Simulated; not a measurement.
# Br2Fe4, LDA: a self-consistent calculation at fixed positions

Program: an electronic-structure code (development build), plane waves with its own PAW datasets. The cell is a known structure type with other elements put in, then strained and with its atoms displaced. It was generated, and needn't be a real material.

## Input

Lengths are in Å, energies in eV and positions fractional. Keys for the starting density, mixing and convergence are left out.

```yaml
crystal:
  lattice:
    - [-0.043153, 3.677598, 3.710754]
    - [3.815469, -0.123748, 3.791349]
    - [3.743518, 3.686242, -0.051797]
  atoms:
    - { symbol: Br, position: [0.983718, 0.96404, 0.043319] }
    - { symbol: Br, position: [0.41942, 0.220467, 0.211223] }
    - { symbol: Fe, position: [0.631707, 0.600438, 0.64338] }
    - { symbol: Fe, position: [0.154535, 0.572269, 0.621149] }
    - { symbol: Fe, position: [0.636773, 0.609688, 0.114462] }
    - { symbol: Fe, position: [0.701398, 0.092459, 0.573116] }
kpoints:
  mp_grid: { grid: [4, 4, 4], shift: [0.0, 0.0, 0.0] }
magnetization:
  spin_polarized: false
scf:
  occupations: { method: fermi_dirac }
  lower_state_search: "off"
hamiltonian:
  pseudopotentials: { kind: paw }
  xc: lda
basis:
  ecutwfc: 420
```

## Result

- Free energy: -23057.5153 eV per cell, -3842.9192 eV per atom (its zero depends on the PAW datasets)
- Energy extrapolated to zero smearing: -23057.1705 eV per cell
- Valence electrons: 78
- k-points at the start of the run: 36
- Spin: not polarised

Electrons near each atom are the smooth valence density's integral over a sphere (radii in Å: Br 1.40, Fe 1.40). The spheres may overlap, only waves up to 11 Å⁻¹ are summed, and the values aren't ionic charges.

| Atom | Electrons |
|---|---|
| Br 1 | 6.03 |
| Br 2 | 6.10 |
| Fe 3 | 15.38 |
| Fe 4 | 15.29 |
| Fe 5 | 15.39 |
| Fe 6 | 15.35 |

Long-wave Fourier components of the smooth valence density, as its integral over the cell times exp(-iG·r), in electrons:

| h k l | d, Å | Re | Im |
|---|---|---|---|
| 0 1 0 | 4.464 | -16.9 | 11.7 |
| 0 0 1 | 4.353 | -14.6 | 11.4 |
| 1 0 0 | 4.338 | -13.7 | 20.0 |
| 1 1 1 | 4.272 | -8.75 | -17.9 |
| 0 1 1 | 3.800 | -3.27 | -2.89 |
| 1 1 0 | 3.775 | 4.55 | 3.63 |
| 1 0 1 | 3.741 | -0.64 | 2.25 |
| 1 -1 0 | 2.707 | 6.43 | 5.67 |
| 0 1 -1 | 2.705 | 3.51 | 7.99 |
| 1 2 1 | 2.687 | 3.20 | 2.43 |
| 1 0 -1 | 2.669 | -0.24 | -4.47 |
| 1 1 2 | 2.626 | 3.40 | 4.29 |
| 2 1 1 | 2.612 | 1.00 | -5.21 |
| 0 2 1 | 2.318 | 2.56 | 20.1 |

This state isn't known to be the ground state.
